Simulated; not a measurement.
# F14Bi2, PBE: a self-consistent calculation at fixed positions

Program: an electronic-structure code (development build), plane waves with its own PAW datasets. The cell is a known structure type with other elements put in, then strained and with its atoms displaced. It was generated, and needn't be a real material.

## Input

Lengths are in Å, energies in eV and positions fractional. Keys for the starting density, mixing and convergence are left out.

```yaml
crystal:
  lattice:
    - [5.043777, 0.049319, 0.084741]
    - [0.049319, 4.900932, -0.067749]
    - [0.162603, -0.129998, 9.362495]
  atoms:
    - { symbol: F, position: [0.981747, 0.992231, 0.247862] }
    - { symbol: F, position: [0.00291, 0.998418, 0.743636] }
    - { symbol: Bi, position: [0.50803, 0.506839, 0.002997] }
    - { symbol: Bi, position: [0.506707, 0.501772, 0.493268] }
    - { symbol: F, position: [0.28654, 0.695192, 0.246059] }
    - { symbol: F, position: [0.706352, 0.708462, 0.753664] }
    - { symbol: F, position: [0.731194, 0.287727, 0.238058] }
    - { symbol: F, position: [0.301558, 0.282619, 0.750594] }
    - { symbol: F, position: [0.272696, 0.114952, 0.110546] }
    - { symbol: F, position: [0.129759, 0.719934, 0.886281] }
    - { symbol: F, position: [0.729532, 0.877453, 0.104872] }
    - { symbol: F, position: [0.872388, 0.27955, 0.887216] }
    - { symbol: F, position: [0.715782, 0.143731, 0.610945] }
    - { symbol: F, position: [0.871189, 0.715885, 0.397563] }
    - { symbol: F, position: [0.276275, 0.859296, 0.60742] }
    - { symbol: F, position: [0.12908, 0.273755, 0.393261] }
kpoints:
  mp_grid: { grid: [4, 4, 2], shift: [0.0, 0.0, 0.5] }
magnetization:
  spin_polarized: false
scf:
  occupations: { method: fermi_dirac }
  lower_state_search: "off"
hamiltonian:
  pseudopotentials: { kind: paw }
  xc: pbe
basis:
  ecutwfc: 420
```

## Result

- Free energy: -36081.3006 eV per cell, -2255.0813 eV per atom (its zero depends on the PAW datasets)
- Energy extrapolated to zero smearing: -36080.9427 eV per cell
- Valence electrons: 128
- k-points at the start of the run: 16
- Spin: not polarised

Electrons near each atom are the smooth valence density's integral over a sphere (radii in Å: F 0.96, Bi 1.40). The spheres may overlap, only waves up to 11 Å⁻¹ are summed, and the values aren't ionic charges.

| Atom | Electrons |
|---|---|
| F 1 | 6.28 |
| F 2 | 6.27 |
| Bi 3 | 12.24 |
| Bi 4 | 12.27 |
| F 5 | 6.48 |
| F 6 | 6.46 |
| F 7 | 6.47 |
| F 8 | 6.44 |
| F 9 | 6.47 |
| F 10 | 6.46 |
| F 11 | 6.50 |
| F 12 | 6.49 |
| F 13 | 6.49 |
| F 14 | 6.51 |
| F 15 | 6.51 |
| F 16 | 6.48 |

Long-wave Fourier components of the smooth valence density, as its integral over the cell times exp(-iG·r), in electrons:

| h k l | d, Å | Re | Im |
|---|---|---|---|
| 0 0 1 | 9.356 | 0.30 | -0.13 |
| 1 0 0 | 5.041 | -2.15 | 1.70 |
| 0 1 0 | 4.899 | -3.41 | 0.77 |
| 0 0 2 | 4.678 | -5.81 | -1.08 |
| 1 0 1 | 4.503 | 0.42 | -0.22 |
| 0 1 -1 | 4.391 | 0.66 | -0.07 |
| 1 0 -1 | 4.375 | -0.61 | 1.61 |
| 0 1 1 | 4.290 | 0.88 | 0.72 |
| 1 1 0 | 3.550 | 26.0 | -0.89 |
| 1 0 2 | 3.490 | -20.3 | 19.0 |
| 1 -1 0 | 3.478 | 23.4 | -0.31 |
| 0 1 -2 | 3.432 | -19.4 | 21.3 |
| 1 0 -2 | 3.371 | -20.6 | -17.6 |
| 0 1 2 | 3.336 | -20.1 | -19.0 |

This state isn't known to be the ground state.
